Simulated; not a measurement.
# FeCd3Ti4O12, PBE: a self-consistent calculation at fixed positions

Program: an electronic-structure code (development build), plane waves with its own PAW datasets. The cell is a crystal's, with a point defect. It was generated, and needn't be a real material.

## Input

Lengths are in Å, energies in eV and positions fractional. Keys for the starting density, mixing and convergence are left out.

```yaml
crystal:
  lattice:
    - [7.568317, 3.685648, -0.102757]
    - [0.010187, 7.350921, -0.002331]
    - [-0.050796, -0.001166, 3.713621]
  atoms:
    - { symbol: Fe, position: [0.990503, 0.005042, 0.003949] }
    - { symbol: Cd, position: [0.999674, 0.497293, 0.000791] }
    - { symbol: Cd, position: [0.496671, 0.25048, 0.969211] }
    - { symbol: Cd, position: [0.499021, 0.755013, 0.998428] }
    - { symbol: Ti, position: [0.270891, 0.110737, 0.506206] }
    - { symbol: Ti, position: [0.253368, 0.629966, 0.499753] }
    - { symbol: Ti, position: [0.764387, 0.363764, 0.488498] }
    - { symbol: Ti, position: [0.76455, 0.859253, 0.471565] }
    - { symbol: O, position: [0.008981, 1.3e-05, 0.49493] }
    - { symbol: O, position: [0.007951, 0.482334, 0.495525] }
    - { symbol: O, position: [0.505102, 0.231672, 0.47544] }
    - { symbol: O, position: [0.502132, 0.748797, 0.502383] }
    - { symbol: O, position: [0.25109, 0.383174, 0.972921] }
    - { symbol: O, position: [0.254282, 0.875109, 0.004302] }
    - { symbol: O, position: [0.747352, 0.126155, 0.995287] }
    - { symbol: O, position: [0.740225, 0.629182, 0.015405] }
    - { symbol: O, position: [0.001152, 0.245813, 0.00656] }
    - { symbol: O, position: [0.996581, 0.752719, 0.000946] }
    - { symbol: O, position: [0.495921, 0.009397, 0.007831] }
    - { symbol: O, position: [0.511689, 0.489536, 0.018007] }
kpoints:
  mp_grid: { grid: [3, 3, 5], shift: [0.0, 0.0, 0.5] }
magnetization:
  spin_polarized: false
scf:
  occupations: { method: fermi_dirac }
  lower_state_search: "off"
hamiltonian:
  pseudopotentials: { kind: paw }
  xc: pbe
total_charge: 1
basis:
  ecutwfc: 420
```

## Result

- Free energy: -46038.7831 eV per cell, -2301.9392 eV per atom (its zero depends on the PAW datasets)
- Energy extrapolated to zero smearing: -46038.4302 eV per cell
- Valence electrons: 195
- k-points at the start of the run: 23
- Spin: not polarised

Electrons near each atom are the smooth valence density's integral over a sphere (radii in Å: Fe 1.40, Cd 1.40, Ti 1.40, O 0.95). The spheres may overlap, only waves up to 11 Å⁻¹ are summed, and the values aren't ionic charges.

| Atom | Electrons |
|---|---|
| Fe 1 | 17.52 |
| Cd 2 | 20.83 |
| Cd 3 | 21.21 |
| Cd 4 | 21.06 |
| Ti 5 | 10.24 |
| Ti 6 | 10.20 |
| Ti 7 | 10.22 |
| Ti 8 | 10.24 |
| O 9 | 5.65 |
| O 10 | 5.79 |
| O 11 | 5.79 |
| O 12 | 5.80 |
| O 13 | 5.76 |
| O 14 | 5.70 |
| O 15 | 5.71 |
| O 16 | 5.77 |
| O 17 | 5.75 |
| O 18 | 5.73 |
| O 19 | 5.86 |
| O 20 | 5.78 |

Long-wave Fourier components of the smooth valence density, as its integral over the cell times exp(-iG·r), in electrons:

| h k l | d, Å | Re | Im |
|---|---|---|---|
| 1 0 0 | 7.561 | -3.86 | 0.42 |
| 1 1 0 | 6.618 | -4.52 | -0.75 |
| 0 1 0 | 6.604 | -1.51 | -0.69 |
| 2 1 0 | 4.162 | -0.54 | 1.16 |
| 1 -1 0 | 4.152 | -4.79 | -0.12 |
| 2 0 0 | 3.781 | 45.4 | 5.70 |
| 0 0 1 | 3.713 | 44.6 | -0.79 |
| 1 2 0 | 3.675 | 44.4 | -0.20 |
| 1 0 -1 | 3.369 | -6.17 | 3.65 |
| 2 2 0 | 3.309 | -2.26 | 0.06 |
| 0 2 0 | 3.302 | -3.86 | 0.49 |
| 1 0 1 | 3.297 | 0.64 | -1.39 |
| 1 1 -1 | 3.255 | 0.18 | 1.19 |
| 0 1 1 | 3.252 | 0.81 | -1.53 |

This state isn't known to be the ground state.
